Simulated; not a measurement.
# Gd4Ir8, PBE +U: a self-consistent calculation at fixed positions

Program: an electronic-structure code (development build), plane waves with its own PAW datasets. The cell matches entry 2310173 of the Crystallography Open Database, at 1.006 times its volume per atom.

## Input

Lengths are in Å, energies in eV and positions fractional. Keys for the starting density, mixing and convergence are left out.

```yaml
crystal:
  lattice:
    - [0.0, 7.56538994, 7.56538994]
    - [3.78269497, 0.0, 3.78269497]
    - [3.78269497, 3.78269497, 0.0]
  atoms:
    - { symbol: Gd, position: [0.0, 0.0, 0.0] }
    - { symbol: Gd, position: [0.5, 0.0, 0.0] }
    - { symbol: Gd, position: [0.125, 0.25, 0.25] }
    - { symbol: Gd, position: [0.625, 0.25, 0.25] }
    - { symbol: Ir, position: [0.3125, 0.625, 0.625] }
    - { symbol: Ir, position: [0.8125, 0.625, 0.625] }
    - { symbol: Ir, position: [0.0625, 0.625, 0.625] }
    - { symbol: Ir, position: [0.5625, 0.625, 0.625] }
    - { symbol: Ir, position: [0.3125, 0.625, 0.125] }
    - { symbol: Ir, position: [0.8125, 0.625, 0.125] }
    - { symbol: Ir, position: [0.3125, 0.125, 0.625] }
    - { symbol: Ir, position: [0.8125, 0.125, 0.625] }
kpoints:
  mp_grid: { grid: [2, 4, 4], shift: [0.0, 0.0, 0.0] }
magnetization:
  spin_polarized: true
scf:
  occupations: { method: gaussian, width: 0.0469 }
hamiltonian:
  pseudopotentials: { kind: paw }
  xc: pbe
  hubbard:
    projectors: all-electron-ortho-atomic
    sites: [{ species: Gd, l: f, u_eff: 6.13 }]
basis:
  ecutwfc: 420
```

## Result

- Free energy: -132819.5995 eV per cell, -11068.3000 eV per atom (its zero depends on the PAW datasets)
- Energy extrapolated to zero smearing: -132819.5949 eV per cell
- Valence electrons: 208
- k-points at the start of the run: 8
- Spin: collinear

Electrons near each atom are the smooth valence density's integral over a sphere (radii in Å: Gd 1.40, Ir 1.40). The spheres may overlap, only waves up to 11 Å⁻¹ are summed, and the values aren't ionic charges. The spin moments are the program's own, from other spheres that don't overlap.

| Atom | Electrons | Spin moment, μB |
|---|---|---|
| Gd 1 | 15.80 | 7.11 |
| Gd 2 | 15.80 | 7.11 |
| Gd 3 | 15.80 | 7.11 |
| Gd 4 | 15.80 | 7.11 |
| Ir 5 | 16.13 | -0.16 |
| Ir 6 | 16.13 | -0.16 |
| Ir 7 | 16.13 | -0.16 |
| Ir 8 | 16.13 | -0.16 |
| Ir 9 | 16.13 | -0.16 |
| Ir 10 | 16.13 | -0.16 |
| Ir 11 | 16.13 | -0.16 |
| Ir 12 | 16.13 | -0.16 |

Long-wave Fourier components of the smooth valence density, as its integral over the cell times exp(-iG·r), in electrons:

| h k l | d, Å | Re | Im |
|---|---|---|---|
| 2 1 1 | 4.368 | -10.1 | -10.1 |
| 0 0 1 | 4.368 | -10.1 | 10.1 |
| 0 1 0 | 4.368 | -10.1 | 10.1 |
| 2 0 0 | 4.368 | -10.1 | 10.1 |
| 2 2 1 | 2.675 | 36.9 | 0.00 |
| 4 1 1 | 2.675 | 36.9 | 0.00 |
| 0 1 -1 | 2.675 | 36.9 | 0.00 |
| 2 0 -1 | 2.675 | 36.9 | 0.00 |
| 2 1 2 | 2.675 | 36.9 | 0.00 |
| 2 -1 0 | 2.675 | 36.9 | 0.00 |
| 0 1 2 | 2.281 | 35.7 | 35.7 |
| 0 2 1 | 2.281 | 35.7 | 35.7 |
| 2 0 2 | 2.281 | 35.7 | 35.7 |
| 2 1 -1 | 2.281 | 35.7 | -35.7 |

This state isn't known to be the ground state.
